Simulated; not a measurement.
# MnF, a composed functional: a self-consistent calculation at fixed positions

Program: an electronic-structure code (development build), plane waves with its own PAW datasets. The cell is a known structure type with other elements put in, then strained and with its atoms displaced. It was generated, and needn't be a real material.

## Input

Lengths are in Å, energies in eV and positions fractional. Keys for the starting density, mixing and convergence are left out.

```yaml
crystal:
  lattice:
    - [-0.03662, 2.171866, 2.167536]
    - [2.196735, -0.039772, 2.170688]
    - [2.218154, 2.196437, -0.061192]
  atoms:
    - { symbol: Mn, position: [0.895998, 0.052648, 0.024361] }
    - { symbol: F, position: [0.640952, 0.460176, 0.457114] }
kpoints:
  mp_grid: { grid: [7, 7, 7], shift: [0.5, 0.0, 0.0] }
magnetization:
  spin_polarized: false
scf:
  occupations: { method: fermi_dirac }
  lower_state_search: "off"
hamiltonian:
  pseudopotentials: { kind: paw }
  xc: { exchange: r2scan, correlation: pbesol }
basis:
  ecutwfc: 500
```

## Result

- Free energy: -4715.5293 eV per cell, -2357.7646 eV per atom (its zero depends on the PAW datasets)
- Energy extrapolated to zero smearing: -4715.4817 eV per cell
- Valence electrons: 22
- k-points at the start of the run: 172
- Spin: not polarised

Electrons near each atom are the smooth valence density's integral over a sphere (radii in Å: Mn 1.40, F 0.96). The spheres may overlap, only waves up to 11 Å⁻¹ are summed, and the values aren't ionic charges.

| Atom | Electrons |
|---|---|
| Mn 1 | 14.90 |
| F 2 | 6.86 |

Long-wave Fourier components of the smooth valence density, as its integral over the cell times exp(-iG·r), in electrons:

| h k l | d, Å | Re | Im |
|---|---|---|---|
| 0 0 1 | 2.593 | 4.71 | -2.82 |
| 0 1 0 | 2.560 | 4.21 | -4.34 |
| 1 0 0 | 2.554 | 4.21 | 9.56 |
| 1 1 1 | 2.498 | 4.66 | 3.34 |
| 0 1 1 | 2.225 | 11.3 | -1.70 |
| 1 0 1 | 2.203 | 10.9 | 1.45 |
| 1 1 0 | 2.198 | 11.4 | 0.03 |
| 1 0 -1 | 1.585 | 5.20 | 1.48 |
| 0 1 -1 | 1.580 | 8.69 | -1.09 |
| 1 -1 0 | 1.571 | 4.39 | 2.12 |
| 1 1 2 | 1.560 | 8.59 | -0.18 |
| 1 2 1 | 1.544 | 8.35 | -1.23 |
| 2 1 1 | 1.534 | 4.63 | 1.38 |
| 0 1 2 | 1.350 | 1.99 | -4.12 |

This state isn't known to be the ground state.
